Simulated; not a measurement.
# Rh3V3As3, PBE0: a self-consistent calculation at fixed positions

Program: an electronic-structure code (development build), plane waves with its own PAW datasets. The cell is a known structure type with other elements put in, then strained and with its atoms displaced. It was generated, and needn't be a real material.

## Input

Lengths are in Å, energies in eV and positions fractional. Keys for the starting density, mixing and convergence are left out.

```yaml
crystal:
  lattice:
    - [6.197245, -0.057096, -0.058357]
    - [-3.148069, 5.607641, -0.027719]
    - [-0.033986, -0.038263, 3.699603]
  atoms:
    - { symbol: Rh, position: [0.226944, 0.931655, 0.998191] }
    - { symbol: Rh, position: [0.76808, 0.738875, 0.997883] }
    - { symbol: Rh, position: [0.981411, 0.246667, 0.981891] }
    - { symbol: V, position: [0.600786, 0.004829, 0.529389] }
    - { symbol: V, position: [0.402697, 0.406756, 0.485838] }
    - { symbol: V, position: [0.007435, 0.540981, 0.427822] }
    - { symbol: As, position: [0.993706, 0.960623, 0.480886] }
    - { symbol: As, position: [0.333479, 0.660967, 0.98526] }
    - { symbol: As, position: [0.648145, 0.36352, 0.027626] }
kpoints:
  mp_grid: { grid: [2, 2, 3], shift: [0, 0, 0] }
magnetization:
  spin_polarized: false
scf:
  occupations: { method: cold, width: 0.1116 }
hamiltonian:
  pseudopotentials: { kind: paw }
  xc: pbe0
basis:
  ecutwfc: 420
```

## Result

The hybrid ran on the mesh above. Its free energy and density were then corrected to a 4×3×5 mesh, by adding the change that a PBE run showed between the two meshes.

- Free energy: -42519.6496 eV per cell, -4724.4055 eV per atom (its zero depends on the PAW datasets)
- Valence electrons: 135
- k-points at the start of the run: 8
- Spin: not polarised

Electrons near each atom are the smooth valence density's integral over a sphere (radii in Å: Rh 1.40, V 1.40, As 1.40). The spheres may overlap, only waves up to 11 Å⁻¹ are summed, and the values aren't ionic charges.

| Atom | Electrons |
|---|---|
| Rh 1 | 16.94 |
| Rh 2 | 17.11 |
| Rh 3 | 16.62 |
| V 4 | 12.02 |
| V 5 | 12.17 |
| V 6 | 12.37 |
| As 7 | 14.84 |
| As 8 | 14.93 |
| As 9 | 14.85 |

Long-wave Fourier components of the smooth valence density, as its integral over the cell times exp(-iG·r), in electrons:

| h k l | d, Å | Re | Im |
|---|---|---|---|
| 0 1 0 | 5.577 | 0.87 | 6.82 |
| 1 -1 0 | 5.459 | 3.81 | -1.78 |
| 1 0 0 | 5.375 | 10.0 | 1.12 |
| 0 0 1 | 3.699 | 21.1 | -3.86 |
| 1 -2 0 | 3.214 | 0.44 | -7.60 |
| 1 1 0 | 3.163 | 15.2 | -1.63 |
| 0 1 -1 | 3.112 | -6.14 | 0.77 |
| 2 -1 0 | 3.098 | 7.14 | 10.7 |
| 1 0 -1 | 3.085 | -2.14 | 4.21 |
| 1 -1 -1 | 3.071 | 1.17 | -4.15 |
| 0 1 1 | 3.053 | -6.53 | 11.5 |
| 1 -1 1 | 3.053 | -9.95 | -3.49 |
| 1 0 1 | 3.010 | -1.01 | -3.26 |
| 0 2 0 | 2.789 | 7.00 | 14.1 |

This state isn't known to be the ground state.
